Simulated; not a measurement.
# Ta6B8, a composed functional: a self-consistent calculation at fixed positions

Program: an electronic-structure code (development build), plane waves with its own PAW datasets. The cell is a slab in vacuum. It was generated, and needn't be a real material.

## Input

Lengths are in Å, energies in eV and positions fractional. Keys for the starting density, mixing and convergence are left out.

```yaml
crystal:
  lattice:
    - [8.11934, 0.0, 0.0]
    - [-0.401403, 2.929395, 0.0]
    - [0.0, 0.0, 18.71813]
  atoms:
    - { symbol: Ta, position: [0.439219, 0.257414, 0.126378] }
    - { symbol: Ta, position: [0.559012, 0.368012, 0.300859] }
    - { symbol: Ta, position: [0.654476, 0.810081, 0.015009] }
    - { symbol: Ta, position: [0.765369, 0.927203, 0.187529] }
    - { symbol: Ta, position: [0.103305, 0.565233, 0.155928] }
    - { symbol: Ta, position: [0.226325, 0.70746, 0.329907] }
    - { symbol: B, position: [0.938322, 0.987637, 0.077776] }
    - { symbol: B, position: [0.056294, 0.091294, 0.252638] }
    - { symbol: B, position: [0.151774, 0.09014, 0.062026] }
    - { symbol: B, position: [0.271791, 0.207827, 0.233517] }
    - { symbol: B, position: [0.81587, 0.428439, 0.090072] }
    - { symbol: B, position: [0.939085, 0.502922, 0.266207] }
    - { symbol: B, position: [0.280684, 0.637206, 0.048706] }
    - { symbol: B, position: [0.399223, 0.73487, 0.222066] }
kpoints:
  mp_grid: { grid: [3, 6, 1], shift: [0.5, 0.0, 0.0] }
magnetization:
  spin_polarized: false
scf:
  occupations: { method: fermi_dirac, width: 0.0289 }
  lower_state_search: "off"
hamiltonian:
  pseudopotentials: { kind: paw }
  xc:
    exchange: { pbe: { weight: 1.0, kappa: 1.155, mu: 0.2006 } }
    correlation: pbesol
basis:
  ecutwfc: 420
```

## Result

- Free energy: -60803.8920 eV per cell, -4343.1351 eV per atom (its zero depends on the PAW datasets)
- Energy extrapolated to zero smearing: -60803.8773 eV per cell
- Valence electrons: 102
- k-points at the start of the run: 10
- Spin: not polarised

Electrons near each atom are the smooth valence density's integral over a sphere (radii in Å: Ta 1.40, B 1.15). The spheres may overlap, only waves up to 11 Å⁻¹ are summed, and the values aren't ionic charges.

| Atom | Electrons |
|---|---|
| Ta 1 | 11.32 |
| Ta 2 | 11.03 |
| Ta 3 | 11.01 |
| Ta 4 | 11.23 |
| Ta 5 | 11.57 |
| Ta 6 | 11.18 |
| B 7 | 3.20 |
| B 8 | 3.40 |
| B 9 | 3.16 |
| B 10 | 3.42 |
| B 11 | 3.16 |
| B 12 | 2.96 |
| B 13 | 2.84 |
| B 14 | 3.22 |

Long-wave Fourier components of the smooth valence density, as the integral over the cell of the density times exp(-iG·r), in electrons:

| h k l | d, Å | Re | Im |
|---|---|---|---|
| 0 0 1 | 18.718 | 34.5 | -72.6 |
| 0 0 2 | 9.359 | -21.4 | -25.9 |
| 1 0 0 | 8.044 | -8.97 | -3.06 |
| 1 0 1 | 7.391 | -9.61 | 12.5 |
| 1 0 -1 | 7.391 | 4.78 | 5.12 |
| 0 0 3 | 6.239 | 2.85 | -1.41 |
| 1 0 2 | 6.101 | 2.23 | 3.65 |
| 1 0 -2 | 6.101 | -7.37 | 12.4 |
| 1 0 3 | 4.930 | -14.8 | -0.30 |
| 1 0 -3 | 4.930 | -7.30 | -0.35 |
| 0 0 4 | 4.679 | -2.16 | -11.7 |
| 1 0 4 | 4.045 | -10.0 | 22.2 |
| 1 0 -4 | 4.045 | 3.01 | 4.62 |
| 2 0 0 | 4.022 | -5.58 | -12.6 |

This state isn't known to be the ground state.
